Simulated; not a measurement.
# NaLi5Sn4, PBE: a self-consistent calculation at fixed positions

Program: an electronic-structure code (development build), plane waves with its own PAW datasets. The cell is strained, with displaced atoms. It was generated, and needn't be a real material.

## Input

Lengths are in Å, energies in eV and positions fractional. Keys for the starting density, mixing and convergence are left out.

```yaml
crystal:
  lattice:
    - [4.62966, 0.005956, 0.023451]
    - [-2.309672, 4.003186, -0.005609]
    - [-2.260466, 1.348265, 10.334916]
  atoms:
    - { symbol: Na, position: [0.501051, 0.499996, 0.509798] }
    - { symbol: Li, position: [0.586408, 0.396569, 0.761926] }
    - { symbol: Li, position: [0.940899, 0.057327, 0.809021] }
    - { symbol: Sn, position: [0.746009, 0.247341, 0.288038] }
    - { symbol: Sn, position: [0.662514, 0.327879, 0.040231] }
    - { symbol: Li, position: [0.872476, 0.185127, 0.566781] }
    - { symbol: Sn, position: [0.239619, 0.790906, 0.655525] }
    - { symbol: Li, position: [0.017204, 0.893665, 0.151246] }
    - { symbol: Sn, position: [0.297554, 0.704074, 0.944225] }
    - { symbol: Li, position: [0.148378, 0.875186, 0.391156] }
kpoints:
  mp_grid: { grid: [5, 5, 2], shift: [0.5, 0.5, 0.5] }
magnetization:
  spin_polarized: false
scf:
  occupations: { method: fermi_dirac }
  lower_state_search: "off"
hamiltonian:
  pseudopotentials: { kind: paw }
  xc: pbe
basis:
  ecutwfc: 420
```

## Result

- Free energy: -26607.8079 eV per cell, -2660.7808 eV per atom (its zero depends on the PAW datasets)
- Energy extrapolated to zero smearing: -26607.7657 eV per cell
- Valence electrons: 80
- k-points at the start of the run: 25
- Spin: not polarised

Electrons near each atom are the smooth valence density's integral over a sphere (radii in Å: Na 1.40, Li 1.40, Sn 1.40). The spheres may overlap, only waves up to 11 Å⁻¹ are summed, and the values aren't ionic charges.

| Atom | Electrons |
|---|---|
| Na 1 | 8.42 |
| Li 2 | 2.78 |
| Li 3 | 2.68 |
| Sn 4 | 12.37 |
| Sn 5 | 12.47 |
| Li 6 | 2.83 |
| Sn 7 | 12.40 |
| Li 8 | 2.72 |
| Sn 9 | 12.34 |
| Li 10 | 2.79 |

Long-wave Fourier components of the smooth valence density, as its integral over the cell times exp(-iG·r), in electrons:

| h k l | d, Å | Re | Im |
|---|---|---|---|
| 0 0 1 | 10.344 | 4.10 | 2.36 |
| 0 0 2 | 5.172 | 9.02 | -4.26 |
| 1 0 0 | 3.985 | -10.1 | 0.48 |
| 0 1 0 | 3.972 | -7.82 | -0.71 |
| 1 -1 -1 | 3.967 | -5.61 | -3.56 |
| 1 -1 0 | 3.884 | -22.5 | -8.51 |
| 0 1 1 | 3.882 | -19.8 | -1.66 |
| 1 0 -1 | 3.875 | -20.7 | 3.86 |
| 1 0 1 | 3.579 | 17.3 | 1.24 |
| 0 1 -1 | 3.555 | 15.6 | -1.33 |
| 1 -1 -2 | 3.548 | 14.1 | -0.20 |
| 0 0 3 | 3.448 | 15.7 | 8.62 |
| 1 -1 1 | 3.376 | -13.0 | -0.33 |
| 0 1 2 | 3.370 | -11.1 | 4.25 |

This state isn't known to be the ground state.
